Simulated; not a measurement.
# O6Ba2Ce2, PBE with on-site exact exchange: a self-consistent calculation at fixed positions

Program: an electronic-structure code (development build), plane waves with its own PAW datasets. The cell is a known structure type with other elements put in, at an estimated volume. It was generated, and needn't be a real material.

## Input

Lengths are in Å, energies in eV and positions fractional. Keys for the starting density, mixing and convergence are left out.

```yaml
crystal:
  lattice:
    - [-3.07651492, 3.06267119, 4.32011366]
    - [3.07651492, -3.06267119, 4.32011366]
    - [3.07651492, 3.06267119, -4.32011366]
  symmetry: { detect: false, time_reversal: true }
  atoms:
    - { symbol: O, position: [0.2218, 0.2218, 0.5] }
    - { symbol: O, position: [0.2782, 0.7782, 0.0] }
    - { symbol: O, position: [0.7782, 0.7782, 0.5] }
    - { symbol: O, position: [0.7218, 0.2218, 0.0] }
    - { symbol: Ba, position: [0.25, 0.7515, 0.5015] }
    - { symbol: Ba, position: [0.75, 0.2485, 0.4985] }
    - { symbol: Ce, position: [0.0, 0.0, 0.0], spin: 1.0 }
    - { symbol: Ce, position: [0.5, 0.5, 0.0], spin: 1.0 }
    - { symbol: O, position: [0.25, 0.3025, 0.0525] }
    - { symbol: O, position: [0.75, 0.6975, 0.9475] }
kpoints:
  mp_grid: { grid: [4, 4, 4], shift: [0.0, 0.0, 0.0] }
magnetization:
  spin_polarized: true
scf:
  occupations: { method: fermi_dirac }
  lower_state_search: "off"
hamiltonian:
  pseudopotentials: { kind: paw }
  xc: pbe
  hubbard:
    projectors: all-electron-ortho-atomic
    sites:
      - { l: f, exx: { coeff: 0.24 }, site: 6 }
      - { l: f, exx: { coeff: 0.24 }, site: 7 }
total_charge: -1
basis:
  ecutwfc: 420
```

## Result

- Free energy: -28453.6629 eV per cell, -2845.3663 eV per atom (its zero depends on the PAW datasets)
- Energy extrapolated to zero smearing: -28453.5012 eV per cell
- Valence electrons: 81
- k-points at the start of the run: 36
- Spin: collinear, with every site's spin moment under 0.01 μB

Electrons near each atom are the smooth valence density's integral over a sphere (radii in Å: O 0.95, Ba 1.40, Ce 1.40). The spheres may overlap, only waves up to 11 Å⁻¹ are summed, and the values aren't ionic charges.

| Atom | Electrons |
|---|---|
| O 1 | 5.74 |
| O 2 | 5.74 |
| O 3 | 5.74 |
| O 4 | 5.74 |
| Ba 5 | 7.42 |
| Ba 6 | 7.42 |
| Ce 7 | 9.86 |
| Ce 8 | 9.86 |
| O 9 | 5.74 |
| O 10 | 5.74 |

Long-wave Fourier components of the smooth valence density, as its integral over the cell times exp(-iG·r), in electrons:

| h k l | d, Å | Re | Im |
|---|---|---|---|
| 0 1 0 | 5.012 | 0.45 | 0.00 |
| 1 0 -1 | 5.012 | -0.45 | 0.00 |
| 0 0 1 | 4.341 | 13.4 | 0.00 |
| 1 -1 0 | 4.341 | 13.4 | 0.00 |
| 1 1 -1 | 4.320 | 12.7 | 0.00 |
| 1 -1 -1 | 3.076 | 5.46 | 0.00 |
| 1 -1 1 | 3.063 | 7.35 | 0.00 |
| 0 2 -1 | 3.062 | 7.84 | 0.00 |
| 1 1 0 | 3.062 | 7.84 | 0.00 |
| 1 1 -2 | 3.062 | 7.84 | 0.00 |
| 2 0 -1 | 3.062 | 7.84 | 0.00 |
| 2 -1 -1 | 2.620 | 5.19 | 0.00 |
| 0 1 1 | 2.620 | -5.19 | 0.00 |
| 1 0 -2 | 2.620 | 5.19 | 0.00 |

This state isn't known to be the ground state. An open f shell has many self-consistent states, and a run often ends in a higher one.
